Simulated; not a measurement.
# O6Si2Lu2, B3LYP: a self-consistent calculation at fixed positions

Program: an electronic-structure code (development build), plane waves with its own PAW datasets. The cell is a known structure type with other elements put in, at an estimated volume. It was generated, and needn't be a real material.

## Input

Lengths are in Å, energies in eV and positions fractional. Keys for the starting density, mixing and convergence are left out.

```yaml
crystal:
  lattice:
    - [5.214012, 0.0, 0.0]
    - [-2.607006, 4.515468, 0.0]
    - [-2.607006, 1.505156, 5.586647]
  atoms:
    - { symbol: O, position: [0.96038, 0.75, 0.75] }
    - { symbol: O, position: [0.25, 0.46038, 0.75] }
    - { symbol: O, position: [0.53962, 0.03962, 0.75] }
    - { symbol: O, position: [0.03962, 0.25, 0.25] }
    - { symbol: O, position: [0.75, 0.53962, 0.25] }
    - { symbol: O, position: [0.46038, 0.96038, 0.25] }
    - { symbol: Si, position: [0.25, 0.75, 0.75] }
    - { symbol: Si, position: [0.75, 0.25, 0.25] }
    - { symbol: Lu, position: [0.0, 0.0, 0.0] }
    - { symbol: Lu, position: [0.5, 0.5, 0.5] }
kpoints:
  mp_grid: { grid: [3, 3, 2], shift: [0, 0, 0] }
magnetization:
  spin_polarized: false
scf:
  occupations: { method: methfessel_paxton, width: 0.0498 }
hamiltonian:
  pseudopotentials: { kind: paw }
  xc: b3lyp
basis:
  ecutwfc: 420
```

## Result

The hybrid ran on the mesh above. Its free energy and density were then corrected to a 4×4×3 mesh, by adding the change that a BLYP run showed between the two meshes.

- Free energy: -34194.8406 eV per cell, -3419.4841 eV per atom (its zero depends on the PAW datasets)
- Valence electrons: 94
- k-points at the start of the run: 8
- Spin: not polarised

Electrons near each atom are the smooth valence density's integral over a sphere (radii in Å: O 0.95, Si 1.40, Lu 1.40). The spheres may overlap, only waves up to 11 Å⁻¹ are summed, and the values aren't ionic charges.

| Atom | Electrons |
|---|---|
| O 1 | 5.95 |
| O 2 | 5.95 |
| O 3 | 5.95 |
| O 4 | 5.95 |
| O 5 | 5.95 |
| O 6 | 5.95 |
| Si 7 | 7.96 |
| Si 8 | 7.96 |
| Lu 9 | 22.78 |
| Lu 10 | 22.78 |

Long-wave Fourier components of the smooth valence density, as its integral over the cell times exp(-iG·r), in electrons:

| h k l | d, Å | Re | Im |
|---|---|---|---|
| 1 0 -1 | 3.975 | 30.3 | 0.00 |
| 1 -1 0 | 3.975 | 30.3 | 0.00 |
| 0 1 1 | 3.975 | 30.3 | 0.00 |
| 0 1 -1 | 3.071 | 41.5 | 0.00 |
| 1 0 1 | 3.071 | 41.5 | 0.00 |
| 1 -1 -2 | 3.071 | 41.5 | 0.00 |
| 0 0 2 | 2.793 | 5.33 | 0.00 |
| 1 1 0 | 2.607 | 21.4 | 0.00 |
| 1 -2 -1 | 2.607 | 21.3 | 0.00 |
| 2 -1 -1 | 2.607 | 21.3 | 0.00 |
| 1 1 1 | 2.362 | -18.3 | 0.00 |
| 1 1 -1 | 2.362 | 18.3 | 0.00 |
| 1 -2 0 | 2.362 | -18.3 | 0.00 |
| 1 -2 -2 | 2.362 | 18.3 | 0.00 |

This state isn't known to be the ground state.
